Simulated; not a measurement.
# Ho3Ag3Ge3, r2SCAN: a self-consistent calculation at fixed positions

Program: an electronic-structure code (development build), plane waves with its own PAW datasets. The cell matches entry 1509368 of the Crystallography Open Database, at 1.002 times its volume per atom.

## Input

Lengths are in Å, energies in eV and positions fractional. Keys for the starting density, mixing and convergence are left out.

```yaml
crystal:
  lattice:
    - [7.091393, 0.0, 0.0]
    - [-3.545697, 6.141328, 0.0]
    - [0.0, 0.0, 4.189468]
  atoms:
    - { symbol: Ho, position: [0.5828, 0.0, 0.0] }
    - { symbol: Ho, position: [0.4172, 0.4172, 0.0] }
    - { symbol: Ho, position: [0.0, 0.5828, 0.0] }
    - { symbol: Ag, position: [0.3333, 0.6667, 0.5] }
    - { symbol: Ag, position: [0.6667, 0.3333, 0.5] }
    - { symbol: Ag, position: [0.0, 0.0, 0.0] }
    - { symbol: Ge, position: [0.2459, 0.0, 0.5] }
    - { symbol: Ge, position: [0.7541, 0.7541, 0.5] }
    - { symbol: Ge, position: [0.0, 0.2459, 0.5] }
kpoints:
  mp_grid: { grid: [3, 3, 4], shift: [0.0, 0.0, 0.0] }
magnetization:
  spin_polarized: false
scf:
  occupations: { method: fermi_dirac, width: 0.0132 }
  lower_state_search: standard
hamiltonian:
  pseudopotentials: { kind: paw }
  xc: r2scan
basis:
  ecutwfc: 500
```

## Result

- Free energy: -69707.1469 eV per cell, -7745.2385 eV per atom (its zero depends on the PAW datasets)
- Energy extrapolated to zero smearing: -69707.1166 eV per cell
- Valence electrons: 162
- k-points at the start of the run: 19 (the crystal's symmetry wasn't imposed)
- Spin: not polarised

Electrons near each atom are the smooth valence density's integral over a sphere (radii in Å: Ho 1.40, Ag 1.40, Ge 1.40). The spheres may overlap, only waves up to 11 Å⁻¹ are summed, and the values aren't ionic charges.

| Atom | Electrons |
|---|---|
| Ho 1 | 18.94 |
| Ho 2 | 18.94 |
| Ho 3 | 18.94 |
| Ag 4 | 18.34 |
| Ag 5 | 18.34 |
| Ag 6 | 18.29 |
| Ge 7 | 12.97 |
| Ge 8 | 12.97 |
| Ge 9 | 12.97 |

Long-wave Fourier components of the smooth valence density, as its integral over the cell times exp(-iG·r), in electrons:

| h k l | d, Å | Re | Im |
|---|---|---|---|
| 0 1 0 | 6.141 | -0.33 | 0.00 |
| 1 -1 0 | 6.141 | -0.35 | 0.00 |
| 1 0 0 | 6.141 | -0.33 | 0.00 |
| 0 0 1 | 4.189 | -0.43 | 0.01 |
| 1 -2 0 | 3.546 | 13.7 | 7.21 |
| 1 1 0 | 3.546 | 13.7 | 7.21 |
| 2 -1 0 | 3.546 | 13.7 | -7.21 |
| 0 1 1 | 3.461 | 5.86 | 0.00 |
| 0 1 -1 | 3.461 | 5.86 | 0.00 |
| 1 -1 1 | 3.461 | 5.87 | 0.00 |
| 1 -1 -1 | 3.461 | 5.87 | 0.00 |
| 1 0 1 | 3.461 | 5.85 | 0.00 |
| 1 0 -1 | 3.461 | 5.85 | 0.00 |
| 0 2 0 | 3.071 | 17.7 | 0.00 |

This state isn't known to be the ground state.
